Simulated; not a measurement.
# Pb2Ti2O6, PBE +U: a self-consistent calculation at fixed positions

Program: an electronic-structure code (development build), plane waves with its own PAW datasets. The cell matches entry 2107528 of the Crystallography Open Database, at 1.043 times its volume per atom.

## Input

Lengths are in Å, energies in eV and positions fractional. Keys for the starting density, mixing and convergence are left out.

```yaml
crystal:
  lattice:
    - [4.00631395, 0.0, 4.07304698]
    - [0.0, 4.00631395, 0.0]
    - [4.00631395, 0.0, -4.07304698]
  atoms:
    - { symbol: Pb, position: [0.0, 0.0, 0.0] }
    - { symbol: Pb, position: [0.5, 0.0, 0.5] }
    - { symbol: Ti, position: [0.0115, 0.5, 0.4885], spin: 1.0 }
    - { symbol: Ti, position: [0.5115, 0.5, 0.9885], spin: 1.0 }
    - { symbol: O, position: [0.2805, 0.5, 0.2195] }
    - { symbol: O, position: [0.7805, 0.5, 0.7195] }
    - { symbol: O, position: [0.0315, 0.0, 0.4685] }
    - { symbol: O, position: [0.5315, 0.0, 0.9685] }
    - { symbol: O, position: [0.2815, 0.5, 0.7185] }
    - { symbol: O, position: [0.7815, 0.5, 0.2185] }
kpoints:
  mp_grid: { grid: [3, 5, 3], shift: [0.0, 0.0, 0.0] }
magnetization:
  spin_polarized: true
scf:
  occupations: { method: tetrahedron }
  lower_state_search: "off"
hamiltonian:
  pseudopotentials: { kind: paw }
  xc: pbe
  hubbard:
    projectors: all-electron-ortho-atomic
    sites: [{ species: Ti, l: d, u_eff: 1.69 }]
basis:
  ecutwfc: 420
```

## Result

- Free energy: -32221.8131 eV per cell, -3222.1813 eV per atom (its zero depends on the PAW datasets)
- Valence electrons: 88
- k-points at the start of the run: 12
- Spin: collinear, with every site's spin moment under 0.01 μB

Electrons near each atom are the smooth valence density's integral over a sphere (radii in Å: Pb 1.40, Ti 1.40, O 0.95). The spheres may overlap, only waves up to 11 Å⁻¹ are summed, and the values aren't ionic charges.

| Atom | Electrons |
|---|---|
| Pb 1 | 11.76 |
| Pb 2 | 11.76 |
| Ti 3 | 11.59 |
| Ti 4 | 11.59 |
| O 5 | 5.66 |
| O 6 | 5.66 |
| O 7 | 5.67 |
| O 8 | 5.67 |
| O 9 | 5.67 |
| O 10 | 5.67 |

Long-wave Fourier components of the smooth valence density, as its integral over the cell times exp(-iG·r), in electrons:

| h k l | d, Å | Re | Im |
|---|---|---|---|
| 1 0 -1 | 4.073 | -7.65 | 6.54 |
| 0 1 0 | 4.006 | -8.65 | 0.00 |
| 1 0 1 | 4.006 | -8.65 | 0.00 |
| 0 0 2 | 2.856 | 19.6 | -1.31 |
| 1 1 -1 | 2.856 | 19.6 | 1.31 |
| 1 -1 -1 | 2.856 | 19.6 | 1.31 |
| 2 0 0 | 2.856 | 19.6 | 1.31 |
| 1 1 1 | 2.833 | 18.9 | 0.00 |
| 1 -1 1 | 2.833 | 18.9 | 0.00 |
| 0 1 2 | 2.326 | 19.9 | 6.79 |
| 0 1 -2 | 2.326 | 19.9 | -6.79 |
| 2 1 0 | 2.326 | 19.9 | -6.79 |
| 2 -1 0 | 2.326 | 19.9 | -6.79 |
| 2 0 -2 | 2.037 | 31.3 | -16.0 |

This state isn't known to be the ground state.
